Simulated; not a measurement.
# Au, ωPBEh: a self-consistent calculation at fixed positions

Program: an electronic-structure code (development build), plane waves with its own PAW datasets. The cell matches entry 9012953 of the Crystallography Open Database, at 1.051 times its volume per atom.

## Input

Lengths are in Å, energies in eV and positions fractional. Keys for the starting density, mixing and convergence are left out.

```yaml
crystal:
  lattice:
    - [0.0, 2.069244, 2.069244]
    - [2.069244, 0.0, 2.069244]
    - [2.069244, 2.069244, 0.0]
  atoms:
    - { symbol: Au, position: [0.0, 0.0, 0.0] }
kpoints:
  mp_grid: { grid: [5, 5, 5], shift: [0, 0, 0] }
magnetization:
  spin_polarized: false
scf:
  occupations: { method: fermi_dirac }
hamiltonian:
  pseudopotentials: { kind: paw }
  xc: wpbeh
basis:
  ecutwfc: 420
```

## Result

The hybrid ran on the mesh above. Its free energy and density were then corrected to a 7×7×7 mesh, by adding the change that a PBE run showed between the two meshes.

- Free energy: -13140.8431 eV per cell, -13140.8431 eV per atom (its zero depends on the PAW datasets)
- Valence electrons: 19
- k-points at the start of the run: 10
- Spin: not polarised

Electrons near each atom are the smooth valence density's integral over a sphere (radii in Å: Au 1.40). The spheres may overlap, only waves up to 11 Å⁻¹ are summed, and the values aren't ionic charges.

| Atom | Electrons |
|---|---|
| Au 1 | 17.84 |

Long-wave Fourier components of the smooth valence density, as its integral over the cell times exp(-iG·r), in electrons:

| h k l | d, Å | Re | Im |
|---|---|---|---|
| 0 0 1 | 2.389 | 9.20 | 0.00 |
| 0 1 0 | 2.389 | 9.20 | 0.00 |
| 1 0 0 | 2.389 | 9.20 | 0.00 |
| 1 1 1 | 2.389 | 9.20 | 0.00 |
| 0 1 1 | 2.069 | 7.50 | 0.00 |
| 1 0 1 | 2.069 | 7.50 | 0.00 |
| 1 1 0 | 2.069 | 7.50 | 0.00 |
| 0 1 -1 | 1.463 | 3.54 | 0.00 |
| 1 0 -1 | 1.463 | 3.54 | 0.00 |
| 1 1 2 | 1.463 | 3.54 | 0.00 |
| 1 -1 0 | 1.463 | 3.54 | 0.00 |
| 1 2 1 | 1.463 | 3.54 | 0.00 |
| 2 1 1 | 1.463 | 3.54 | 0.00 |
| 0 1 2 | 1.248 | 2.01 | 0.00 |

This state isn't known to be the ground state.
